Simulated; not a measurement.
# Fe4P2O9, r2SCAN: a self-consistent calculation at fixed positions

Program: an electronic-structure code (development build), plane waves with its own PAW datasets. The cell is a crystal's, with a point defect. It was generated, and needn't be a real material.

## Input

Lengths are in Å, energies in eV and positions fractional. Keys for the starting density, mixing and convergence are left out.

```yaml
crystal:
  lattice:
    - [0.00291, 5.462774, 0.128491]
    - [5.540177, 0.00291, 0.06074]
    - [2.700563, 2.582688, -6.236773]
  atoms:
    - { symbol: Fe, position: [0.503926, 0.507599, 0.004314] }
    - { symbol: Fe, position: [0.493615, 0.998481, 0.517178] }
    - { symbol: Fe, position: [0.979272, 0.491374, 0.029226] }
    - { symbol: Fe, position: [0.495827, 0.49235, 0.488537] }
    - { symbol: P, position: [0.858963, 0.087807, 0.769021] }
    - { symbol: P, position: [0.139368, 0.877391, 0.246251] }
    - { symbol: O, position: [0.794822, 0.841681, 0.897369] }
    - { symbol: O, position: [0.795332, 0.809296, 0.37186] }
    - { symbol: O, position: [0.792604, 0.301725, 0.868394] }
    - { symbol: O, position: [0.692398, 0.177791, 0.617579] }
    - { symbol: O, position: [0.209228, 0.718745, 0.101862] }
    - { symbol: O, position: [0.184426, 0.178161, 0.626576] }
    - { symbol: O, position: [0.192452, 0.188858, 0.115031] }
    - { symbol: O, position: [0.616652, 0.383197, 0.247686] }
    - { symbol: O, position: [0.363705, 0.624857, 0.751646] }
kpoints:
  mp_grid: { grid: [4, 4, 3], shift: [0.0, 0.5, 0.5] }
magnetization:
  spin_polarized: false
scf:
  occupations: { method: cold, width: 0.2626 }
  lower_state_search: "off"
hamiltonian:
  pseudopotentials: { kind: paw }
  xc: r2scan
basis:
  ecutwfc: 500
```

## Result

- Free energy: -24570.8314 eV per cell, -1638.0554 eV per atom (its zero depends on the PAW datasets)
- Energy extrapolated to zero smearing: -24570.8967 eV per cell
- Valence electrons: 128
- k-points at the start of the run: 24
- Spin: not polarised

Electrons near each atom are the smooth valence density's integral over a sphere (radii in Å: Fe 1.40, P 1.39, O 0.95). The spheres may overlap, only waves up to 11 Å⁻¹ are summed, and the values aren't ionic charges.

| Atom | Electrons |
|---|---|
| Fe 1 | 15.59 |
| Fe 2 | 15.56 |
| Fe 3 | 15.42 |
| Fe 4 | 15.41 |
| P 5 | 9.87 |
| P 6 | 6.90 |
| O 7 | 6.18 |
| O 8 | 5.68 |
| O 9 | 5.85 |
| O 10 | 5.87 |
| O 11 | 5.88 |
| O 12 | 5.76 |
| O 13 | 5.81 |
| O 14 | 5.65 |
| O 15 | 5.55 |

Long-wave Fourier components of the smooth valence density, as the integral over the cell of the density times exp(-iG·r), in electrons:

| h k l | d, Å | Re | Im |
|---|---|---|---|
| 0 0 1 | 6.325 | 5.54 | 1.67 |
| 0 1 0 | 5.116 | -21.6 | -4.93 |
| 1 0 0 | 5.100 | -23.3 | 6.17 |
| 0 1 1 | 5.033 | -22.4 | 11.9 |
| 1 0 1 | 4.928 | 24.4 | -4.10 |
| 1 1 1 | 3.888 | 4.02 | -2.08 |
| 1 -1 0 | 3.887 | 5.05 | 0.08 |
| 1 0 -1 | 3.416 | 31.1 | 1.95 |
| 0 1 -1 | 3.392 | -31.7 | -2.63 |
| 1 1 0 | 3.388 | 11.4 | 0.50 |
| 1 -1 -1 | 3.339 | 11.3 | 5.32 |
| 0 1 2 | 3.320 | -30.2 | -0.49 |
| 1 -1 1 | 3.285 | -16.4 | -4.59 |
| 1 0 2 | 3.263 | -40.5 | -0.76 |

This state isn't known to be the ground state. Spin polarisation was switched off, and a magnetic state may lie much lower.
